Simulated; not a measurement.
# As2Zr2Be2, a composed functional: a self-consistent calculation at fixed positions

Program: an electronic-structure code (development build), plane waves with its own PAW datasets. The cell is a known structure type with other elements put in, at an estimated volume, with no exact symmetry. It was generated, and needn't be a real material.

## Input

Lengths are in Å, energies in eV and positions fractional. Keys for the starting density, mixing and convergence are left out.

```yaml
crystal:
  lattice:
    - [3.92688984, -0.01181805, -0.01701723]
    - [-0.01181805, 3.9397053, -0.02498139]
    - [-0.02822899, -0.04143958, 6.55183276]
  atoms:
    - { symbol: As, position: [0.995453, 0.499056, 0.775372] }
    - { symbol: As, position: [0.480981, 0.002754, 0.213106] }
    - { symbol: Zr, position: [0.978506, 0.506581, 0.358102] }
    - { symbol: Zr, position: [0.50024, 0.002872, 0.64061] }
    - { symbol: Be, position: [0.996956, 0.994474, 0.008525] }
    - { symbol: Be, position: [0.491262, 0.495433, 0.00281] }
kpoints:
  mp_grid: { grid: [5, 5, 3], shift: [0.0, 0.0, 0.0] }
magnetization:
  spin_polarized: false
scf:
  occupations: { method: methfessel_paxton, width: 0.2272 }
  lower_state_search: "off"
hamiltonian:
  pseudopotentials: { kind: paw }
  xc: { exchange: b88, correlation: none }
basis:
  ecutwfc: 420
```

## Result

- Free energy: -18110.3773 eV per cell, -3018.3962 eV per atom (its zero depends on the PAW datasets)
- Energy extrapolated to zero smearing: -18110.3761 eV per cell
- Valence electrons: 58
- k-points at the start of the run: 38
- Spin: not polarised

Electrons near each atom are the smooth valence density's integral over a sphere (radii in Å: As 1.40, Zr 1.40, Be 1.31). The spheres may overlap, only waves up to 11 Å⁻¹ are summed, and the values aren't ionic charges.

| Atom | Electrons |
|---|---|
| As 1 | 14.31 |
| As 2 | 14.35 |
| Zr 3 | 10.04 |
| Zr 4 | 10.02 |
| Be 5 | 1.85 |
| Be 6 | 1.84 |

Long-wave Fourier components of the smooth valence density, as its integral over the cell times exp(-iG·r), in electrons:

| h k l | d, Å | Re | Im |
|---|---|---|---|
| 0 0 1 | 6.551 | -4.47 | 0.03 |
| 0 1 0 | 3.939 | -0.01 | -0.08 |
| 1 0 0 | 3.927 | 0.02 | -0.02 |
| 0 1 -1 | 3.395 | 0.53 | 10.7 |
| 1 0 -1 | 3.381 | 0.19 | -11.6 |
| 0 1 1 | 3.357 | 0.92 | -11.0 |
| 1 0 1 | 3.355 | -1.53 | 9.90 |
| 0 0 2 | 3.276 | -20.7 | -1.55 |
| 1 -1 0 | 2.790 | -29.0 | -2.59 |
| 1 1 0 | 2.773 | -28.9 | -1.64 |
| 1 -1 1 | 2.569 | 1.58 | -0.01 |
| 1 1 -1 | 2.567 | 4.23 | 0.18 |
| 1 -1 -1 | 2.564 | 4.77 | 0.51 |
| 1 1 1 | 2.540 | 2.08 | -0.17 |

This state isn't known to be the ground state.
